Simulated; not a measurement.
# S4Pt2Rb4, PBE: a self-consistent calculation at fixed positions

Program: an electronic-structure code (development build), plane waves with its own PAW datasets. The cell is strained, with displaced atoms. It was generated, and needn't be a real material.

## Input

Lengths are in Å, energies in eV and positions fractional. Keys for the starting density, mixing and convergence are left out.

```yaml
crystal:
  lattice:
    - [-0.005166, 0.008431, 7.222857]
    - [4.896792, -3.639792, 1.797968]
    - [4.888234, 3.632484, 1.806456]
  atoms:
    - { symbol: S, position: [0.238116, 0.792736, 0.208803] }
    - { symbol: S, position: [0.746304, 0.801721, 0.204956] }
    - { symbol: S, position: [0.251202, 0.206254, 0.79295] }
    - { symbol: S, position: [0.750596, 0.222756, 0.79232] }
    - { symbol: Pt, position: [0.00498, 0.015011, 0.988466] }
    - { symbol: Pt, position: [0.49662, 0.992973, 0.006756] }
    - { symbol: Rb, position: [0.404578, 0.690632, 0.684823] }
    - { symbol: Rb, position: [0.905367, 0.683871, 0.689148] }
    - { symbol: Rb, position: [0.096294, 0.305301, 0.319874] }
    - { symbol: Rb, position: [0.59322, 0.32318, 0.301301] }
kpoints:
  mp_grid: { grid: [3, 3, 3], shift: [0.5, 0.0, 0.0] }
magnetization:
  spin_polarized: false
scf:
  occupations: { method: fermi_dirac }
  lower_state_search: "off"
hamiltonian:
  pseudopotentials: { kind: paw }
  xc: pbe
basis:
  ecutwfc: 420
```

## Result

- Free energy: -41732.5665 eV per cell, -4173.2567 eV per atom (its zero depends on the PAW datasets)
- Energy extrapolated to zero smearing: -41732.5657 eV per cell
- Valence electrons: 96
- k-points at the start of the run: 14
- Spin: not polarised

Electrons near each atom are the smooth valence density's integral over a sphere (radii in Å: S 1.32, Pt 1.40, Rb 1.40). The spheres may overlap, only waves up to 11 Å⁻¹ are summed, and the values aren't ionic charges.

| Atom | Electrons |
|---|---|
| S 1 | 5.48 |
| S 2 | 5.47 |
| S 3 | 5.55 |
| S 4 | 5.43 |
| Pt 5 | 17.25 |
| Pt 6 | 17.16 |
| Rb 7 | 7.48 |
| Rb 8 | 7.48 |
| Rb 9 | 7.49 |
| Rb 10 | 7.48 |

Long-wave Fourier components of the smooth valence density, as the integral over the cell of the density times exp(-iG·r), in electrons:

| h k l | d, Å | Re | Im |
|---|---|---|---|
| 1 0 0 | 6.779 | 0.17 | -0.97 |
| 0 1 0 | 5.844 | 25.3 | -0.89 |
| 0 0 1 | 5.831 | 25.8 | 0.41 |
| 1 0 1 | 4.960 | -0.35 | 1.68 |
| 1 1 0 | 4.953 | 0.30 | -3.51 |
| 0 1 1 | 4.894 | 29.2 | -0.98 |
| 1 1 1 | 4.838 | 1.00 | -1.09 |
| 1 -1 0 | 4.038 | 0.35 | 0.57 |
| 1 0 -1 | 4.026 | -0.41 | -1.83 |
| 0 1 -1 | 3.636 | 33.3 | -0.79 |
| 1 -1 -1 | 3.444 | -0.27 | -0.18 |
| 2 0 0 | 3.390 | 18.2 | -0.80 |
| 2 1 1 | 3.387 | 18.7 | -0.55 |
| 2 0 1 | 3.237 | 1.37 | -0.22 |

This state isn't known to be the ground state.
